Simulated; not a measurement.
# Pt8Na4, PBE: a self-consistent calculation at fixed positions

Program: an electronic-structure code (development build), plane waves with its own PAW datasets. The cell is a known structure type with other elements put in, at an estimated volume, with no exact symmetry. It was generated, and needn't be a real material.

## Input

Lengths are in Å, energies in eV and positions fractional. Keys for the starting density, mixing and convergence are left out.

```yaml
crystal:
  lattice:
    - [-3.88202346, 7.61846184, 3.88432645]
    - [3.8482332, -0.00785136, 3.86623993]
    - [3.83184261, 3.77987088, 0.00853923]
  atoms:
    - { symbol: Pt, position: [0.252554, 0.741688, 0.492416] }
    - { symbol: Pt, position: [0.738688, 0.257325, 0.5017] }
    - { symbol: Pt, position: [0.998104, 0.501143, 0.500903] }
    - { symbol: Pt, position: [0.495745, 0.984202, 0.494536] }
    - { symbol: Pt, position: [0.24847, 0.750058, 0.001095] }
    - { symbol: Pt, position: [0.752192, 0.248273, 0.003693] }
    - { symbol: Pt, position: [0.247984, 0.239828, 0.491724] }
    - { symbol: Pt, position: [0.750363, 0.742878, 0.498973] }
    - { symbol: Na, position: [0.06368, 0.199285, 0.124416] }
    - { symbol: Na, position: [0.561548, 0.687553, 0.129957] }
    - { symbol: Na, position: [0.429658, 0.324454, 0.872954] }
    - { symbol: Na, position: [0.935096, 0.820295, 0.87288] }
kpoints:
  mp_grid: { grid: [2, 4, 4], shift: [0.0, 0.0, 0.0] }
magnetization:
  spin_polarized: false
scf:
  occupations: { method: fermi_dirac, width: 0.0964 }
hamiltonian:
  pseudopotentials: { kind: paw }
  xc: pbe
basis:
  ecutwfc: 420
```

## Result

- Free energy: -106133.7333 eV per cell, -8844.4778 eV per atom (its zero depends on the PAW datasets)
- Energy extrapolated to zero smearing: -106133.6143 eV per cell
- Valence electrons: 180
- k-points at the start of the run: 20
- Spin: not polarised

Electrons near each atom are the smooth valence density's integral over a sphere (radii in Å: Pt 1.40, Na 1.40). The spheres may overlap, only waves up to 11 Å⁻¹ are summed, and the values aren't ionic charges.

| Atom | Electrons |
|---|---|
| Pt 1 | 16.99 |
| Pt 2 | 16.95 |
| Pt 3 | 16.95 |
| Pt 4 | 16.96 |
| Pt 5 | 16.98 |
| Pt 6 | 16.97 |
| Pt 7 | 16.96 |
| Pt 8 | 16.97 |
| Na 9 | 8.33 |
| Na 10 | 8.34 |
| Na 11 | 8.34 |
| Na 12 | 8.33 |

Long-wave Fourier components of the smooth valence density, as its integral over the cell times exp(-iG·r), in electrons:

| h k l | d, Å | Re | Im |
|---|---|---|---|
| 1 0 0 | 8.901 | -0.74 | -0.66 |
| 0 1 0 | 4.651 | -1.77 | 1.43 |
| 0 1 1 | 4.628 | 0.92 | -2.06 |
| 1 0 1 | 4.575 | 0.48 | 0.74 |
| 2 0 0 | 4.450 | -35.6 | 0.02 |
| 1 -1 0 | 4.436 | -34.2 | 0.34 |
| 1 1 1 | 4.424 | 34.2 | 3.78 |
| 0 0 1 | 4.411 | -35.0 | -2.17 |
| 1 1 0 | 3.866 | 0.02 | -2.37 |
| 1 -1 -1 | 3.848 | 0.26 | 0.97 |
| 2 0 1 | 3.796 | -1.41 | 2.01 |
| 1 0 -1 | 3.529 | 2.30 | -0.84 |
| 2 -1 0 | 3.522 | 2.45 | -1.12 |
| 2 1 1 | 3.519 | 2.20 | -1.34 |

This state isn't known to be the ground state.
